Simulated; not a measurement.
# Pt3S3Cs2, PBE: a self-consistent calculation at fixed positions

Program: an electronic-structure code (development build), plane waves with its own PAW datasets. The cell is a crystal's, with a point defect. It was generated, and needn't be a real material.

## Input

Lengths are in Å, energies in eV and positions fractional. Keys for the starting density, mixing and convergence are left out.

```yaml
crystal:
  lattice:
    - [-5.421761, 0.090854, 3.116511]
    - [5.458319, -0.027728, 3.178643]
    - [-0.055971, 6.841194, 3.214753]
  atoms:
    - { symbol: Pt, position: [0.012764, 0.974702, 0.01559] }
    - { symbol: S, position: [0.792735, 0.082416, 0.1952] }
    - { symbol: S, position: [0.95045, 0.280461, 0.79542] }
    - { symbol: S, position: [0.046151, 0.714214, 0.235331] }
    - { symbol: Pt, position: [0.005851, 0.512328, 0.009261] }
    - { symbol: Pt, position: [0.498325, 0.998721, 0.008206] }
    - { symbol: Cs, position: [0.661463, 0.635909, 0.671933] }
    - { symbol: Cs, position: [0.31005, 0.306768, 0.310339] }
kpoints:
  mp_grid: { grid: [4, 4, 3], shift: [0.0, 0.5, 0.0] }
magnetization:
  spin_polarized: false
scf:
  occupations: { method: fermi_dirac }
  lower_state_search: "off"
hamiltonian:
  pseudopotentials: { kind: paw }
  xc: pbe
basis:
  ecutwfc: 420
```

## Result

- Free energy: -51620.6660 eV per cell, -6452.5833 eV per atom (its zero depends on the PAW datasets)
- Energy extrapolated to zero smearing: -51620.6561 eV per cell
- Valence electrons: 90
- k-points at the start of the run: 24
- Spin: not polarised

Electrons near each atom are the smooth valence density's integral over a sphere (radii in Å: Pt 1.40, S 1.32, Cs 1.40). The spheres may overlap, only waves up to 11 Å⁻¹ are summed, and the values aren't ionic charges.

| Atom | Electrons |
|---|---|
| Pt 1 | 17.25 |
| S 2 | 5.73 |
| S 3 | 5.47 |
| S 4 | 5.67 |
| Pt 5 | 17.13 |
| Pt 6 | 16.99 |
| Cs 7 | 6.69 |
| Cs 8 | 6.70 |

Long-wave Fourier components of the smooth valence density, as its integral over the cell times exp(-iG·r), in electrons:

| h k l | d, Å | Re | Im |
|---|---|---|---|
| 0 0 1 | 6.807 | 46.3 | -8.61 |
| 1 -1 0 | 5.439 | -9.27 | -0.84 |
| 0 1 1 | 5.092 | 16.1 | -4.34 |
| 1 0 1 | 5.085 | 10.9 | -4.11 |
| 0 1 0 | 5.069 | 10.9 | 0.32 |
| 1 0 0 | 4.987 | 19.2 | 1.98 |
| 1 -1 1 | 4.295 | -22.4 | -0.69 |
| 1 -1 -1 | 4.204 | -16.3 | -2.45 |
| 1 0 2 | 3.529 | 14.2 | -4.39 |
| 0 1 2 | 3.505 | 20.0 | 1.90 |
| 0 1 -1 | 3.483 | 15.5 | 6.42 |
| 1 0 -1 | 3.432 | 19.8 | 2.06 |
| 0 0 2 | 3.404 | 22.7 | -6.37 |
| 1 1 1 | 3.147 | 2.95 | 2.55 |

This state isn't known to be the ground state.
